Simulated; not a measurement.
# Sb4Be4Na4, a composed functional: a self-consistent calculation at fixed positions

Program: an electronic-structure code (development build), plane waves with its own PAW datasets. The cell is a slab in vacuum. It was generated, and needn't be a real material.

## Input

Lengths are in Å, energies in eV and positions fractional. Keys for the starting density, mixing and convergence are left out.

```yaml
crystal:
  lattice:
    - [4.217209, 0.0, 0.0]
    - [-0.716233, -9.478587, 0.0]
    - [0.0, 0.0, 19.058646]
  atoms:
    - { symbol: Sb, position: [0.247576, 0.252217, 0.031775] }
    - { symbol: Sb, position: [0.78875, 0.273317, 0.216093] }
    - { symbol: Sb, position: [0.226697, 0.762841, 0.13892] }
    - { symbol: Sb, position: [0.721595, 0.777003, 0.352046] }
    - { symbol: Be, position: [0.288932, 0.774871, 0.034755] }
    - { symbol: Be, position: [0.706598, 0.763019, 0.215717] }
    - { symbol: Be, position: [0.237133, 0.281354, 0.150355] }
    - { symbol: Be, position: [0.741864, 0.28992, 0.328064] }
    - { symbol: Na, position: [0.733236, 0.03379, 0.103786] }
    - { symbol: Na, position: [0.204898, 0.018939, 0.285016] }
    - { symbol: Na, position: [0.752088, 0.501957, 0.08252] }
    - { symbol: Na, position: [0.217433, 0.506573, 0.290915] }
kpoints:
  mp_grid: { grid: [4, 2, 1], shift: [0.0, 0.5, 0.0] }
magnetization:
  spin_polarized: false
scf:
  occupations: { method: fermi_dirac }
  lower_state_search: "off"
hamiltonian:
  pseudopotentials: { kind: paw }
  xc: { exchange: pbe, correlation: vwn5 }
basis:
  ecutwfc: 420
```

## Result

- Free energy: -32544.4448 eV per cell, -2712.0371 eV per atom (its zero depends on the PAW datasets)
- Energy extrapolated to zero smearing: -32544.3539 eV per cell
- Valence electrons: 104
- k-points at the start of the run: 4
- Spin: not polarised

Electrons near each atom are the smooth valence density's integral over a sphere (radii in Å: Sb 1.40, Be 1.31, Na 1.40). The spheres may overlap, only waves up to 11 Å⁻¹ are summed, and the values aren't ionic charges.

| Atom | Electrons |
|---|---|
| Sb 1 | 13.11 |
| Sb 2 | 13.42 |
| Sb 3 | 13.42 |
| Sb 4 | 12.98 |
| Be 5 | 1.77 |
| Be 6 | 1.55 |
| Be 7 | 1.95 |
| Be 8 | 1.59 |
| Na 9 | 8.23 |
| Na 10 | 8.18 |
| Na 11 | 8.20 |
| Na 12 | 8.21 |

Long-wave Fourier components of the smooth valence density, as its integral over the cell times exp(-iG·r), in electrons:

| h k l | d, Å | Re | Im |
|---|---|---|---|
| 0 0 1 | 19.059 | 31.3 | -73.0 |
| 0 0 2 | 9.529 | -16.4 | -21.1 |
| 0 1 0 | 9.479 | 0.66 | -2.42 |
| 0 1 1 | 8.487 | 1.55 | -16.5 |
| 0 1 -1 | 8.487 | -4.48 | -14.3 |
| 0 1 2 | 6.720 | -11.6 | -4.45 |
| 0 1 -2 | 6.720 | 9.38 | -5.56 |
| 0 0 3 | 6.353 | 11.9 | -11.4 |
| 0 1 3 | 5.277 | 10.1 | -2.91 |
| 0 1 -3 | 5.277 | -13.4 | -0.35 |
| 0 0 4 | 4.765 | -6.44 | -25.5 |
| 0 2 0 | 4.739 | -20.9 | 5.47 |
| 0 2 1 | 4.599 | -2.90 | 9.87 |
| 0 2 -1 | 4.599 | -12.4 | -13.5 |

This state isn't known to be the ground state.
